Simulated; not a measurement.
# Y2C2I2, PBE: a self-consistent calculation at fixed positions

Program: an electronic-structure code (development build), plane waves with its own PAW datasets. The cell is strained, with displaced atoms. It was generated, and needn't be a real material.

## Input

Lengths are in Å, energies in eV and positions fractional. Keys for the starting density, mixing and convergence are left out.

```yaml
crystal:
  lattice:
    - [-0.094798, 3.780801, -0.016607]
    - [3.584591, -1.978357, 0.072083]
    - [0.348893, 0.031393, -10.121329]
  atoms:
    - { symbol: "Y", position: [0.146518, 0.315145, 0.851375] }
    - { symbol: "Y", position: [0.867218, 0.720302, 0.133736] }
    - { symbol: C, position: [0.401344, 0.861678, 0.964911] }
    - { symbol: C, position: [0.581978, 0.148729, 0.028224] }
    - { symbol: I, position: [0.160453, 0.329117, 0.334136] }
    - { symbol: I, position: [0.823931, 0.637022, 0.678809] }
kpoints:
  mp_grid: { grid: [6, 5, 2], shift: [0.0, 0.0, 0.5] }
magnetization:
  spin_polarized: false
scf:
  occupations: { method: fermi_dirac }
  lower_state_search: "off"
hamiltonian:
  pseudopotentials: { kind: paw }
  xc: pbe
basis:
  ecutwfc: 420
```

## Result

- Free energy: -23229.0420 eV per cell, -3871.5070 eV per atom (its zero depends on the PAW datasets)
- Energy extrapolated to zero smearing: -23229.0112 eV per cell
- Valence electrons: 64
- k-points at the start of the run: 30
- Spin: not polarised

Electrons near each atom are the smooth valence density's integral over a sphere (radii in Å: Y 1.40, C 1.06, I 1.40). The spheres may overlap, only waves up to 11 Å⁻¹ are summed, and the values aren't ionic charges.

| Atom | Electrons |
|---|---|
| Y 1 | 9.13 |
| Y 2 | 9.01 |
| C 3 | 4.52 |
| C 4 | 4.50 |
| I 5 | 15.19 |
| I 6 | 15.28 |

Long-wave Fourier components of the smooth valence density, as its integral over the cell times exp(-iG·r), in electrons:

| h k l | d, Å | Re | Im |
|---|---|---|---|
| 0 0 1 | 10.126 | 5.19 | 1.36 |
| 0 0 2 | 5.063 | -12.5 | 1.30 |
| 0 1 0 | 3.534 | -13.4 | -1.12 |
| 1 -1 0 | 3.403 | 11.3 | -0.55 |
| 0 0 3 | 3.375 | 15.9 | -3.90 |
| 0 1 1 | 3.354 | -1.52 | -1.17 |
| 0 1 -1 | 3.319 | 14.9 | 4.72 |
| 1 0 0 | 3.264 | 13.7 | -0.03 |
| 1 -1 -1 | 3.227 | -14.6 | 0.33 |
| 1 -1 1 | 3.224 | 4.02 | -2.19 |
| 1 0 1 | 3.119 | -13.4 | -0.41 |
| 1 0 -1 | 3.094 | 4.45 | 1.04 |
| 0 1 2 | 2.921 | 30.9 | 0.34 |
| 0 1 -2 | 2.875 | -11.5 | 0.20 |

This state isn't known to be the ground state.
